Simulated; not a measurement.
# ScN, a composed functional: a self-consistent calculation at fixed positions

Program: an electronic-structure code (development build), plane waves with its own PAW datasets. The cell is a known structure type with other elements put in, then strained and with its atoms displaced. It was generated, and needn't be a real material.

## Input

Lengths are in Å, energies in eV and positions fractional. Keys for the starting density, mixing and convergence are left out.

```yaml
crystal:
  lattice:
    - [-0.002238, 2.270548, 2.274384]
    - [2.276001, -0.008233, 2.280379]
    - [2.263978, 2.264519, 0.003791]
  atoms:
    - { symbol: Sc, position: [0.958802, 0.961042, 0.076761] }
    - { symbol: "N", position: [0.552135, 0.476058, 0.480333] }
kpoints:
  mp_grid: { grid: [4, 4, 4], shift: [0, 0, 0] }
magnetization:
  spin_polarized: false
scf:
  occupations: { method: fermi_dirac }
hamiltonian:
  pseudopotentials: { kind: paw }
  xc: { preset: r2scan0, exx: 0.286 }
basis:
  ecutwfc: 500
```

## Result

The hybrid ran on the mesh above. Its free energy and density were then corrected to a 7×7×7 mesh, by adding the change that an r2SCAN run showed between the two meshes.

- Free energy: -2528.5550 eV per cell, -1264.2775 eV per atom (its zero depends on the PAW datasets)
- Valence electrons: 16
- k-points at the start of the run: 36
- Spin: not polarised

Electrons near each atom are the smooth valence density's integral over a sphere (radii in Å: Sc 1.40, N 1.02). The spheres may overlap, only waves up to 11 Å⁻¹ are summed, and the values aren't ionic charges.

| Atom | Electrons |
|---|---|
| Sc 1 | 9.92 |
| N 2 | 5.00 |

Long-wave Fourier components of the smooth valence density, as the integral over the cell of the density times exp(-iG·r), in electrons:

| h k l | d, Å | Re | Im |
|---|---|---|---|
| 0 1 0 | 2.634 | 2.30 | 0.88 |
| 1 0 0 | 2.625 | 2.41 | 2.46 |
| 1 1 1 | 2.622 | 2.42 | 0.29 |
| 0 0 1 | 2.616 | 1.81 | -2.99 |
| 1 1 0 | 2.276 | 6.75 | 1.79 |
| 1 0 1 | 2.272 | 7.23 | -1.59 |
| 0 1 1 | 2.271 | 7.14 | -0.38 |
| 1 -1 0 | 1.611 | 3.86 | -0.54 |
| 1 2 1 | 1.611 | 3.86 | 0.83 |
| 0 1 -1 | 1.608 | 3.29 | 1.85 |
| 2 1 1 | 1.607 | 3.77 | 0.29 |
| 1 0 -1 | 1.604 | 3.12 | 1.30 |
| 1 1 2 | 1.601 | 3.66 | -1.12 |
| 1 2 0 | 1.375 | 0.70 | 1.32 |

This state isn't known to be the ground state.
